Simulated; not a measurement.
# Er2S4Tl2, r2SCAN: a self-consistent calculation at fixed positions

Program: an electronic-structure code (development build), plane waves with its own PAW datasets. The cell matches entry 1527313 of the Crystallography Open Database, at 1.027 times its volume per atom.

## Input

Lengths are in Å, energies in eV and positions fractional. Keys for the starting density, mixing and convergence are left out.

```yaml
crystal:
  lattice:
    - [0.0, 2.3075206, 15.09502384]
    - [-1.99837532, -1.1537603, 15.09502384]
    - [1.99837532, -1.1537603, 15.09502384]
  atoms:
    - { symbol: Er, position: [0.0, 0.0, 0.0], spin: 3.0 }
    - { symbol: Er, position: [0.5, 0.5, 0.5], spin: -3.0 }
    - { symbol: S, position: [0.135, 0.135, 0.135] }
    - { symbol: S, position: [0.635, 0.635, 0.635] }
    - { symbol: S, position: [0.365, 0.365, 0.365] }
    - { symbol: S, position: [0.865, 0.865, 0.865] }
    - { symbol: Tl, position: [0.25, 0.25, 0.25] }
    - { symbol: Tl, position: [0.75, 0.75, 0.75] }
kpoints:
  mp_grid: { grid: [5, 5, 5], shift: [0.5, 0.5, 0.5] }
magnetization:
  spin_polarized: true
scf:
  occupations: { method: cold, width: 0.0627 }
hamiltonian:
  pseudopotentials: { kind: paw }
  xc: r2scan
basis:
  ecutwfc: 500
```

## Result

- Free energy: -50753.2457 eV per cell, -6344.1557 eV per atom (its zero depends on the PAW datasets)
- Energy extrapolated to zero smearing: -50753.2457 eV per cell
- Valence electrons: 94
- k-points at the start of the run: 63 (the crystal's symmetry wasn't imposed)
- Spin: collinear
- Total spin moment of the cell: about 0.0 μB

Electrons near each atom are the smooth valence density's integral over a sphere (radii in Å: Er 1.40, S 1.32, Tl 1.40). The spheres may overlap, only waves up to 11 Å⁻¹ are summed, and the values aren't ionic charges. The spin moments are the program's own, from other spheres that don't overlap.

| Atom | Electrons | Spin moment, μB |
|---|---|---|
| Er 1 | 19.79 | 2.95 |
| Er 2 | 19.79 | -2.95 |
| S 3 | 5.40 | -0.01 |
| S 4 | 5.40 | 0.01 |
| S 5 | 5.40 | 0.01 |
| S 6 | 5.40 | -0.01 |
| Tl 7 | 11.14 | 0.00 |
| Tl 8 | 11.14 | 0.00 |

Long-wave Fourier components of the smooth valence density, as its integral over the cell times exp(-iG·r), in electrons:

| h k l | d, Å | Re | Im |
|---|---|---|---|
| 2 2 2 | 7.548 | 25.2 | 0.00 |
| 4 4 4 | 3.774 | 38.8 | 0.00 |
| 1 0 1 | 3.421 | 13.6 | 0.00 |
| 1 1 0 | 3.421 | 13.6 | 0.00 |
| 0 1 1 | 3.421 | 13.6 | 0.00 |
| 1 1 2 | 3.310 | 33.5 | 0.00 |
| 1 2 1 | 3.310 | 33.5 | 0.00 |
| 2 1 1 | 3.310 | 33.5 | 0.00 |
| 3 2 3 | 2.953 | 51.2 | 0.00 |
| 3 3 2 | 2.953 | 51.2 | 0.00 |
| 2 3 3 | 2.953 | 51.2 | 0.00 |
| 3 3 4 | 2.750 | 9.10 | 0.00 |
| 3 4 3 | 2.750 | 9.09 | 0.00 |
| 4 3 3 | 2.750 | 9.09 | 0.00 |

This state isn't known to be the ground state. An open f shell has many self-consistent states, and a run often ends in a higher one.
